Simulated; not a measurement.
# NiCr2S4, a composed functional: a self-consistent calculation at fixed positions

Program: an electronic-structure code (development build), plane waves with its own PAW datasets. The cell is strained, with displaced atoms. It was generated, and needn't be a real material.

## Input

Lengths are in Å, energies in eV and positions fractional. Keys for the starting density, mixing and convergence are left out.

```yaml
crystal:
  lattice:
    - [-0.040818, 3.536301, 0.00968]
    - [6.093084, -0.070895, -0.074347]
    - [-2.892547, 1.786618, -5.599471]
  atoms:
    - { symbol: Ni, position: [0.501223, 0.492799, 0.998221] }
    - { symbol: Cr, position: [0.239411, 0.769058, 0.513675] }
    - { symbol: Cr, position: [0.757701, 0.230199, 0.483513] }
    - { symbol: S, position: [0.869413, 0.475873, 0.265873] }
    - { symbol: S, position: [0.127821, 0.524951, 0.744742] }
    - { symbol: S, position: [0.394118, 0.940721, 0.236893] }
    - { symbol: S, position: [0.627091, 0.053634, 0.753148] }
kpoints:
  mp_grid: { grid: [5, 4, 3], shift: [0.0, 0.0, 0.5] }
magnetization:
  spin_polarized: false
scf:
  occupations: { method: fermi_dirac }
  lower_state_search: "off"
hamiltonian:
  pseudopotentials: { kind: paw }
  xc:
    exchange: { pbe: { weight: 1.0, kappa: 0.916, mu: 0.1779 } }
    correlation: lda
basis:
  ecutwfc: 420
```

## Result

- Free energy: -16280.4353 eV per cell, -2325.7765 eV per atom (its zero depends on the PAW datasets)
- Energy extrapolated to zero smearing: -16280.2303 eV per cell
- Valence electrons: 70
- k-points at the start of the run: 31
- Spin: not polarised

Electrons near each atom are the smooth valence density's integral over a sphere (radii in Å: Ni 1.38, Cr 1.40, S 1.32). The spheres may overlap, only waves up to 11 Å⁻¹ are summed, and the values aren't ionic charges.

| Atom | Electrons |
|---|---|
| Ni 1 | 17.53 |
| Cr 2 | 13.26 |
| Cr 3 | 13.26 |
| S 4 | 5.39 |
| S 5 | 5.36 |
| S 6 | 5.34 |
| S 7 | 5.37 |

Long-wave Fourier components of the smooth valence density, as the integral over the cell of the density times exp(-iG·r), in electrons:

| h k l | d, Å | Re | Im |
|---|---|---|---|
| 0 0 1 | 5.639 | -8.04 | 0.01 |
| 0 1 0 | 5.455 | -13.8 | -0.55 |
| 0 1 -1 | 5.263 | -17.6 | -0.45 |
| 1 0 0 | 3.379 | -13.5 | 0.47 |
| 1 0 1 | 3.369 | -13.7 | 0.01 |
| 0 1 1 | 3.262 | -16.4 | -0.71 |
| 0 1 -2 | 3.139 | -15.1 | 0.30 |
| 1 -1 1 | 3.088 | 27.4 | -0.08 |
| 0 2 -1 | 3.043 | 27.0 | 0.93 |
| 1 1 0 | 3.027 | 26.9 | 0.83 |
| 0 0 2 | 2.819 | 21.5 | 0.64 |
| 1 -1 0 | 2.739 | -11.9 | -0.51 |
| 0 2 0 | 2.728 | 3.46 | 1.20 |
| 1 1 1 | 2.686 | -11.4 | 0.43 |

This state isn't known to be the ground state. Spin polarisation was switched off, and a magnetic state may lie much lower.
